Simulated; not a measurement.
# Rb3Ag3Hg2, a composed functional: a self-consistent calculation at fixed positions

Program: an electronic-structure code (development build), plane waves with its own PAW datasets. The cell is a known structure type with other elements put in, at an estimated volume. It was generated, and needn't be a real material.

## Input

Lengths are in Å, energies in eV and positions fractional. Keys for the starting density, mixing and convergence are left out.

```yaml
crystal:
  lattice:
    - [3.119172, 5.402562, 0.0]
    - [-3.119172, 5.402562, 0.0]
    - [-3.119172, 1.80085, 7.411725]
  atoms:
    - { symbol: Rb, position: [0.5, 0.0, 0.5] }
    - { symbol: Ag, position: [0.5, 0.5, 0.0] }
    - { symbol: Ag, position: [0.0, 0.5, 0.0] }
    - { symbol: Ag, position: [0.5, 0.0, 0.0] }
    - { symbol: Rb, position: [0.0926, 0.8148, 0.2778] }
    - { symbol: Rb, position: [0.9074, 0.1852, 0.7222] }
    - { symbol: Hg, position: [0.7544, 0.4912, 0.2632] }
    - { symbol: Hg, position: [0.2456, 0.5088, 0.7368] }
kpoints:
  mp_grid: { grid: [4, 4, 3], shift: [0.0, 0.0, 0.5] }
magnetization:
  spin_polarized: false
scf:
  occupations: { method: methfessel_paxton, width: 0.1882 }
  lower_state_search: "off"
hamiltonian:
  pseudopotentials: { kind: paw }
  xc: { exchange: slater, correlation: pbe }
basis:
  ecutwfc: 420
```

## Result

- Free energy: -58455.3996 eV per cell, -7306.9250 eV per atom (its zero depends on the PAW datasets)
- Energy extrapolated to zero smearing: -58455.3973 eV per cell
- Valence electrons: 124
- k-points at the start of the run: 17
- Spin: not polarised

Electrons near each atom are the smooth valence density's integral over a sphere (radii in Å: Rb 1.40, Ag 1.40, Hg 1.40). The spheres may overlap, only waves up to 11 Å⁻¹ are summed, and the values aren't ionic charges.

| Atom | Electrons |
|---|---|
| Rb 1 | 7.42 |
| Ag 2 | 18.02 |
| Ag 3 | 18.02 |
| Ag 4 | 18.02 |
| Rb 5 | 7.45 |
| Rb 6 | 7.45 |
| Hg 7 | 18.66 |
| Hg 8 | 18.66 |

Long-wave Fourier components of the smooth valence density, as its integral over the cell times exp(-iG·r), in electrons:

| h k l | d, Å | Re | Im |
|---|---|---|---|
| 0 0 1 | 7.412 | 39.8 | 0.00 |
| 0 1 1 | 5.250 | -11.0 | 0.00 |
| 1 1 0 | 5.250 | -11.0 | 0.00 |
| 1 0 0 | 5.250 | -11.0 | 0.00 |
| 1 1 1 | 4.859 | -37.6 | 0.00 |
| 0 1 0 | 4.859 | -37.6 | 0.00 |
| 1 0 -1 | 4.859 | -37.6 | 0.00 |
| 0 1 2 | 3.874 | 12.8 | 0.00 |
| 1 0 1 | 3.874 | 12.8 | 0.00 |
| 1 1 -1 | 3.874 | 12.8 | 0.00 |
| 0 0 2 | 3.706 | 9.90 | 0.00 |
| 0 1 -1 | 3.433 | -24.0 | 0.00 |
| 1 1 2 | 3.433 | -24.0 | 0.00 |
| 1 0 -2 | 3.433 | -24.0 | 0.00 |

This state isn't known to be the ground state.
